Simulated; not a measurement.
# Zr4C2S2, PBE: a self-consistent calculation at fixed positions

Program: an electronic-structure code (development build), plane waves with its own PAW datasets. The cell matches entry 9008972 of the Crystallography Open Database, at 1.049 times its volume per atom.

## Input

Lengths are in Å, energies in eV and positions fractional. Keys for the starting density, mixing and convergence are left out.

```yaml
crystal:
  lattice:
    - [1.725397, 2.988473, 0.0]
    - [-1.725397, 2.988473, 0.0]
    - [0.0, 0.0, 12.305392]
  atoms:
    - { symbol: Zr, position: [0.33333, 0.33334, 0.099] }
    - { symbol: Zr, position: [0.66666, 0.66667, 0.599] }
    - { symbol: Zr, position: [0.33333, 0.33334, 0.401] }
    - { symbol: Zr, position: [0.66667, 0.66667, 0.901] }
    - { symbol: C, position: [0.0, 0.0, 0.0] }
    - { symbol: C, position: [0.0, 0.0, 0.5] }
    - { symbol: S, position: [0.66667, 0.66666, 0.25] }
    - { symbol: S, position: [0.33334, 0.33333, 0.75] }
kpoints:
  mp_grid: { grid: [6, 6, 2], shift: [0.0, 0.0, 0.5] }
magnetization:
  spin_polarized: false
scf:
  occupations: { method: fermi_dirac }
  lower_state_search: "off"
hamiltonian:
  pseudopotentials: { kind: paw }
  xc: pbe
basis:
  ecutwfc: 420
```

## Result

- Free energy: -19052.4858 eV per cell, -2381.5607 eV per atom (its zero depends on the PAW datasets)
- Energy extrapolated to zero smearing: -19052.4612 eV per cell
- Valence electrons: 68
- k-points at the start of the run: 7
- Spin: not polarised

Electrons near each atom are the smooth valence density's integral over a sphere (radii in Å: Zr 1.40, C 1.06, S 1.32). The spheres may overlap, only waves up to 11 Å⁻¹ are summed, and the values aren't ionic charges.

| Atom | Electrons |
|---|---|
| Zr 1 | 10.18 |
| Zr 2 | 10.18 |
| Zr 3 | 10.18 |
| Zr 4 | 10.18 |
| C 5 | 3.85 |
| C 6 | 3.85 |
| S 7 | 5.51 |
| S 8 | 5.51 |

Long-wave Fourier components of the smooth valence density, as its integral over the cell times exp(-iG·r), in electrons:

| h k l | d, Å | Re | Im |
|---|---|---|---|
| 0 0 2 | 6.153 | 10.1 | 0.00 |
| 0 0 4 | 3.076 | -8.62 | 0.00 |
| 0 1 0 | 2.989 | -9.52 | 0.00 |
| 1 0 0 | 2.989 | -9.52 | 0.00 |
| 1 1 0 | 2.989 | -9.52 | 0.00 |
| 0 1 1 | 2.904 | -7.15 | 0.00 |
| 0 1 -1 | 2.904 | 7.15 | 0.00 |
| 1 0 1 | 2.904 | -7.15 | 0.00 |
| 1 0 -1 | 2.904 | 7.15 | 0.00 |
| 1 1 1 | 2.904 | 7.15 | 0.00 |
| 1 1 -1 | 2.904 | -7.15 | 0.00 |
| 0 1 2 | 2.688 | 3.02 | 0.00 |
| 0 1 -2 | 2.688 | 3.02 | 0.00 |
| 1 0 2 | 2.688 | 3.02 | 0.00 |

This state isn't known to be the ground state.
